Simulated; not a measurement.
# Au2InNd, PBE: a self-consistent calculation at fixed positions

Program: an electronic-structure code (development build), plane waves with its own PAW datasets. The cell matches entry 1510425 of the Crystallography Open Database, at 1.019 times its volume per atom.

## Input

Lengths are in Å, energies in eV and positions fractional. Keys for the starting density, mixing and convergence are left out.

```yaml
crystal:
  lattice:
    - [0.0, 3.536935, 3.536935]
    - [3.536935, 0.0, 3.536935]
    - [3.536935, 3.536935, 0.0]
  atoms:
    - { symbol: Au, position: [0.25, 0.25, 0.25] }
    - { symbol: Au, position: [0.75, 0.75, 0.75] }
    - { symbol: In, position: [0.0, 0.0, 0.0] }
    - { symbol: Nd, position: [0.5, 0.5, 0.5] }
kpoints:
  mp_grid: { grid: [5, 5, 5], shift: [0.0, 0.0, 0.0] }
magnetization:
  spin_polarized: false
scf:
  occupations: { method: fermi_dirac }
  lower_state_search: "off"
hamiltonian:
  pseudopotentials: { kind: paw }
  xc: pbe
basis:
  ecutwfc: 420
```

## Result

- Free energy: -39228.5907 eV per cell, -9807.1477 eV per atom (its zero depends on the PAW datasets)
- Energy extrapolated to zero smearing: -39228.2840 eV per cell
- Valence electrons: 65
- k-points at the start of the run: 10
- Spin: not polarised

Electrons near each atom are the smooth valence density's integral over a sphere (radii in Å: Au 1.40, In 1.40, Nd 1.40). The spheres may overlap, only waves up to 11 Å⁻¹ are summed, and the values aren't ionic charges.

| Atom | Electrons |
|---|---|
| Au 1 | 17.86 |
| Au 2 | 17.86 |
| In 3 | 11.42 |
| Nd 4 | 11.56 |

Long-wave Fourier components of the smooth valence density, as its integral over the cell times exp(-iG·r), in electrons:

| h k l | d, Å | Re | Im |
|---|---|---|---|
| 0 1 0 | 4.084 | 0.49 | 0.00 |
| 1 0 0 | 4.084 | 0.49 | 0.00 |
| 1 1 1 | 4.084 | 0.49 | 0.00 |
| 0 0 1 | 4.084 | 0.49 | 0.00 |
| 0 1 1 | 3.537 | -10.2 | 0.00 |
| 1 0 1 | 3.537 | -10.2 | 0.00 |
| 1 1 0 | 3.537 | -10.2 | 0.00 |
| 1 1 2 | 2.501 | 30.6 | 0.00 |
| 1 2 1 | 2.501 | 30.6 | 0.00 |
| 1 -1 0 | 2.501 | 30.6 | 0.00 |
| 2 1 1 | 2.501 | 30.6 | 0.00 |
| 0 1 -1 | 2.501 | 30.6 | 0.00 |
| 1 0 -1 | 2.501 | 30.6 | 0.00 |
| 0 2 1 | 2.133 | 1.50 | 0.00 |

This state isn't known to be the ground state.
